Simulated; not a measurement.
# Br8Au2Rb2Cl, PBE: a self-consistent calculation at fixed positions

Program: an electronic-structure code (development build), plane waves with its own PAW datasets. The cell is a crystal's, with a point defect. It was generated, and needn't be a real material.

## Input

Lengths are in Å, energies in eV and positions fractional. Keys for the starting density, mixing and convergence are left out.

```yaml
crystal:
  lattice:
    - [6.316485, -0.024191, 6.23476]
    - [-0.014726, 6.17842, -0.008752]
    - [-3.874413, 0.000217, 6.313444]
  atoms:
    - { symbol: Br, position: [0.118822, 0.991209, 0.257626] }
    - { symbol: Br, position: [0.37956, 0.473386, 0.251206] }
    - { symbol: Br, position: [0.876579, 0.023742, 0.737641] }
    - { symbol: Br, position: [0.623068, 0.518734, 0.757384] }
    - { symbol: Br, position: [0.160251, 0.285337, 0.877392] }
    - { symbol: Br, position: [0.333819, 0.783974, 0.62093] }
    - { symbol: Br, position: [0.824813, 0.705022, 0.139008] }
    - { symbol: Br, position: [0.664928, 0.22729, 0.389757] }
    - { symbol: Au, position: [0.006222, 0.992115, 0.984904] }
    - { symbol: Au, position: [0.496215, 0.498037, 0.504634] }
    - { symbol: Rb, position: [0.002222, 0.494621, 0.509733] }
    - { symbol: Rb, position: [0.499471, 0.008042, 0.999908] }
    - { symbol: Cl, position: [0.87793, 0.341417, 0.948497] }
kpoints:
  mp_grid: { grid: [2, 3, 3], shift: [0.5, 0.0, 0.0] }
magnetization:
  spin_polarized: false
scf:
  occupations: { method: fermi_dirac, width: 0.0999 }
  lower_state_search: "off"
hamiltonian:
  pseudopotentials: { kind: paw }
  xc: pbe
basis:
  ecutwfc: 420
```

## Result

- Free energy: -56183.2099 eV per cell, -4321.7854 eV per atom (its zero depends on the PAW datasets)
- Energy extrapolated to zero smearing: -56183.1371 eV per cell
- Valence electrons: 119
- k-points at the start of the run: 9
- Spin: not polarised

Electrons near each atom are the smooth valence density's integral over a sphere (radii in Å: Br 1.40, Au 1.40, Rb 1.40, Cl 1.28). The spheres may overlap, only waves up to 11 Å⁻¹ are summed, and the values aren't ionic charges.

| Atom | Electrons |
|---|---|
| Br 1 | 6.11 |
| Br 2 | 6.19 |
| Br 3 | 6.18 |
| Br 4 | 6.14 |
| Br 5 | 6.28 |
| Br 6 | 6.19 |
| Br 7 | 6.06 |
| Br 8 | 6.24 |
| Au 9 | 18.13 |
| Au 10 | 18.22 |
| Rb 11 | 7.45 |
| Rb 12 | 7.44 |
| Cl 13 | 6.29 |

Long-wave Fourier components of the smooth valence density, as its integral over the cell times exp(-iG·r), in electrons:

| h k l | d, Å | Re | Im |
|---|---|---|---|
| 1 0 0 | 8.645 | 4.43 | 3.64 |
| 0 0 1 | 7.215 | 4.43 | 4.39 |
| 1 0 1 | 6.283 | 27.3 | 6.26 |
| 0 1 0 | 6.178 | -4.03 | -5.94 |
| 1 -1 0 | 5.040 | 25.5 | -0.21 |
| 1 1 0 | 5.013 | 31.7 | -5.62 |
| 1 0 -1 | 5.009 | 31.5 | 0.54 |
| 0 1 1 | 4.696 | 37.8 | -3.28 |
| 0 1 -1 | 4.690 | 34.9 | -3.56 |
| 1 -1 1 | 4.412 | -2.64 | -2.01 |
| 1 1 1 | 4.399 | -1.76 | -2.98 |
| 2 0 0 | 4.322 | 33.0 | 3.86 |
| 2 0 1 | 4.145 | -0.79 | 4.49 |
| 1 -1 -1 | 3.899 | 13.0 | 0.51 |

This state isn't known to be the ground state.
